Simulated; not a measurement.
# ErBr5, r2SCAN: a self-consistent calculation at fixed positions

Program: an electronic-structure code (development build), plane waves with its own PAW datasets. The system is an isolated atom, molecule or cluster in a periodic box.

## Input

Lengths are in Å, energies in eV and positions fractional. Keys for the starting density, mixing and convergence are left out.

```yaml
crystal:
  lattice:
    - [13.82361, 0.0, 0.0]
    - [0.0, 13.82361, 0.0]
    - [0.0, 0.0, 13.82361]
  atoms:
    - { symbol: Er, position: [0.5, 0.5, 0.5], spin: 3 }
    - { symbol: Br, position: [0.70392281, 0.5, 0.5] }
    - { symbol: Br, position: [0.398038595, 0.676602334, 0.5] }
    - { symbol: Br, position: [0.398038595, 0.323397666, 0.5] }
    - { symbol: Br, position: [0.5, 0.5, 0.70392281] }
    - { symbol: Br, position: [0.5, 0.5, 0.29607719] }
kpoints:
  mp_grid: { grid: [1, 1, 1], shift: [0.0, 0.0, 0.0] }
magnetization:
  spin_polarized: true
scf:
  occupations: { method: fermi_dirac }
hamiltonian:
  pseudopotentials: { kind: paw }
  xc: r2scan
basis:
  ecutwfc: 500
```

## Result

- Free energy: -26069.1786 eV per cell, -4344.8631 eV per atom (its zero depends on the PAW datasets)
- Energy extrapolated to zero smearing: -26069.0425 eV per cell
- Valence electrons: 57
- k-points at the start of the run: 1 (the crystal's symmetry wasn't imposed)
- Spin: collinear
- Total spin moment of the cell: about 1.0 μB

Electrons near each atom are the smooth valence density's integral over a sphere (radii in Å: Er 1.40, Br 1.40). The spheres may overlap, only waves up to 11 Å⁻¹ are summed, and the values aren't ionic charges. The spin moments are the program's own, from other spheres that don't overlap.

| Atom | Electrons | Spin moment, μB |
|---|---|---|
| Er 1 | 19.62 | 2.99 |
| Br 2 | 5.94 | -0.30 |
| Br 3 | 5.94 | -0.30 |
| Br 4 | 5.94 | -0.30 |
| Br 5 | 5.94 | -0.33 |
| Br 6 | 5.94 | -0.33 |

Long-wave Fourier components of the smooth valence density, as its integral over the cell times exp(-iG·r), in electrons:

| h k l | d, Å | Re | Im |
|---|---|---|---|
| 0 0 1 | 13.824 | -45.3 | 0.00 |
| 0 1 0 | 13.824 | -47.4 | 0.00 |
| 1 0 0 | 13.824 | -47.4 | -1.60 |
| 0 1 1 | 9.775 | 36.5 | 0.00 |
| 0 1 -1 | 9.775 | 36.5 | 0.00 |
| 1 0 1 | 9.775 | 36.5 | 1.53 |
| 1 0 -1 | 9.775 | 36.5 | 1.53 |
| 1 1 0 | 9.775 | 40.0 | -2.75 |
| 1 -1 0 | 9.775 | 40.0 | -2.75 |
| 1 1 1 | 7.981 | -29.8 | 2.64 |
| 1 1 -1 | 7.981 | -29.8 | 2.64 |
| 1 -1 1 | 7.981 | -29.8 | 2.64 |
| 1 -1 -1 | 7.981 | -29.8 | 2.64 |
| 0 0 2 | 6.912 | 27.4 | 0.00 |

This state isn't known to be the ground state.
